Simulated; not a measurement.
# S8Nb4Ga, a composed functional: a self-consistent calculation at fixed positions

Program: an electronic-structure code (development build), plane waves with its own PAW datasets. The cell is a crystal's, with a point defect. It was generated, and needn't be a real material. It carries a charge of -2 e.

## Input

Lengths are in Å, energies in eV and positions fractional. Keys for the starting density, mixing and convergence are left out.

```yaml
crystal:
  lattice:
    - [-0.002016, 4.931707, 4.895577]
    - [4.876084, 0.047059, 4.846503]
    - [4.991739, 4.998288, -0.068597]
  atoms:
    - { symbol: S, position: [0.013191, 0.016684, 0.979039] }
    - { symbol: Nb, position: [0.596579, 0.624186, 0.604969] }
    - { symbol: Nb, position: [0.19539, 0.591131, 0.619856] }
    - { symbol: Nb, position: [0.583973, 0.597152, 0.20721] }
    - { symbol: Nb, position: [0.639027, 0.204665, 0.592744] }
    - { symbol: S, position: [0.347771, 0.358666, 0.388788] }
    - { symbol: S, position: [0.884289, 0.369855, 0.375392] }
    - { symbol: S, position: [0.35078, 0.38067, 0.901434] }
    - { symbol: Ga, position: [0.380768, 0.901573, 0.334368] }
    - { symbol: S, position: [0.867042, 0.862774, 0.849868] }
    - { symbol: S, position: [0.419402, 0.846329, 0.88547] }
    - { symbol: S, position: [0.879615, 0.840108, 0.399012] }
    - { symbol: S, position: [0.850188, 0.430836, 0.890119] }
kpoints:
  mp_grid: { grid: [3, 3, 3], shift: [0.0, 0.5, 0.5] }
magnetization:
  spin_polarized: false
scf:
  occupations: { method: fermi_dirac }
  lower_state_search: "off"
hamiltonian:
  pseudopotentials: { kind: paw }
  xc: { exchange: { rpbe: 0.64, b88: 0.36 }, correlation: pbe }
total_charge: -2
basis:
  ecutwfc: 420
```

## Result

- Free energy: -29262.7885 eV per cell, -2250.9837 eV per atom (its zero depends on the PAW datasets)
- Energy extrapolated to zero smearing: -29262.6683 eV per cell
- Valence electrons: 115
- k-points at the start of the run: 14
- Spin: not polarised

Electrons near each atom are the smooth valence density's integral over a sphere (radii in Å: S 1.32, Nb 1.40, Ga 1.40). The spheres may overlap, only waves up to 11 Å⁻¹ are summed, and the values aren't ionic charges.

| Atom | Electrons |
|---|---|
| S 1 | 5.31 |
| Nb 2 | 11.81 |
| Nb 3 | 11.95 |
| Nb 4 | 12.11 |
| Nb 5 | 12.07 |
| S 6 | 5.63 |
| S 7 | 6.05 |
| S 8 | 5.73 |
| Ga 9 | 12.64 |
| S 10 | 5.48 |
| S 11 | 5.50 |
| S 12 | 5.43 |
| S 13 | 5.50 |

Long-wave Fourier components of the smooth valence density, as the integral over the cell of the density times exp(-iG·r), in electrons:

| h k l | d, Å | Re | Im |
|---|---|---|---|
| 0 0 1 | 5.786 | -20.6 | 3.56 |
| 1 0 0 | 5.683 | -21.8 | 5.03 |
| 1 1 1 | 5.679 | -24.0 | -4.61 |
| 0 1 0 | 5.608 | -13.9 | 14.4 |
| 1 0 1 | 4.941 | 8.59 | 6.26 |
| 0 1 1 | 4.933 | 11.3 | -6.78 |
| 1 1 0 | 4.904 | 11.4 | -8.34 |
| 1 1 2 | 3.531 | 11.2 | -1.18 |
| 1 0 -1 | 3.520 | 12.0 | -6.65 |
| 0 1 -1 | 3.487 | 1.07 | 4.14 |
| 2 1 1 | 3.474 | 11.9 | -2.14 |
| 1 -1 0 | 3.451 | -0.57 | 2.69 |
| 1 2 1 | 3.437 | 0.73 | 5.45 |
| 0 1 2 | 3.013 | 1.84 | 7.18 |

This state isn't known to be the ground state.
